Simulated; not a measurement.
# BrYO4Sn2, Hartree-Fock: a self-consistent calculation at fixed positions

Program: an electronic-structure code (development build), plane waves with its own PAW datasets. The cell is a known structure type with other elements put in, then strained and with its atoms displaced. It was generated, and needn't be a real material.

## Input

Lengths are in Å, energies in eV and positions fractional. Keys for the starting density, mixing and convergence are left out.

```yaml
crystal:
  lattice:
    - [3.774351, -0.012153, -0.008686]
    - [-0.012153, 3.739895, 0.004208]
    - [-0.020534, 0.009949, 8.868922]
  atoms:
    - { symbol: Br, position: [0.024737, 0.009716, 0.515168] }
    - { symbol: "Y", position: [0.995292, 0.028675, 0.008645] }
    - { symbol: O, position: [0.476542, 0.928495, 0.856853] }
    - { symbol: O, position: [0.060158, 0.51819, 0.849014] }
    - { symbol: O, position: [0.44323, 0.00277, 0.146757] }
    - { symbol: O, position: [0.074282, 0.511964, 0.168568] }
    - { symbol: Sn, position: [0.552637, 0.483629, 0.719077] }
    - { symbol: Sn, position: [0.473095, 0.463851, 0.27624] }
kpoints:
  mp_grid: { grid: [3, 3, 1], shift: [0, 0, 0] }
magnetization:
  spin_polarized: false
scf:
  occupations: { method: fermi_dirac, width: 0.0266 }
hamiltonian:
  pseudopotentials: { kind: paw }
  xc: hf
basis:
  ecutwfc: 420
```

## Result

The hybrid ran on the mesh above. Its free energy and density were then corrected to a 5×5×2 mesh, by adding the change that a PBE run showed between the two meshes.

- Free energy: -20716.0982 eV per cell, -2589.5123 eV per atom (its zero depends on the PAW datasets)
- Valence electrons: 70
- k-points at the start of the run: 5
- Spin: not polarised

Electrons near each atom are the smooth valence density's integral over a sphere (radii in Å: Br 1.40, Y 1.40, O 0.95, Sn 1.40). The spheres may overlap, only waves up to 11 Å⁻¹ are summed, and the values aren't ionic charges.

| Atom | Electrons |
|---|---|
| Br 1 | 6.19 |
| Y 2 | 8.92 |
| O 3 | 5.81 |
| O 4 | 5.80 |
| O 5 | 5.92 |
| O 6 | 6.00 |
| Sn 7 | 11.80 |
| Sn 8 | 12.55 |

Long-wave Fourier components of the smooth valence density, as its integral over the cell times exp(-iG·r), in electrons:

| h k l | d, Å | Re | Im |
|---|---|---|---|
| 0 0 1 | 8.869 | 12.4 | -0.52 |
| 0 0 2 | 4.434 | -14.5 | -1.60 |
| 1 0 0 | 3.774 | -8.19 | -5.78 |
| 0 1 0 | 3.740 | -8.48 | -1.35 |
| 1 0 -1 | 3.479 | 10.2 | -3.63 |
| 1 0 1 | 3.467 | -0.86 | -3.03 |
| 0 1 1 | 3.449 | 3.12 | 1.39 |
| 0 1 -1 | 3.443 | 9.14 | 1.55 |
| 0 0 3 | 2.956 | -7.08 | 2.05 |
| 1 0 -2 | 2.881 | 20.0 | 1.46 |
| 1 0 2 | 2.868 | 20.2 | 0.17 |
| 0 1 2 | 2.862 | 21.2 | -0.94 |
| 0 1 -2 | 2.856 | 25.2 | 2.08 |
| 1 -1 0 | 2.665 | 4.39 | -0.27 |

This state isn't known to be the ground state.
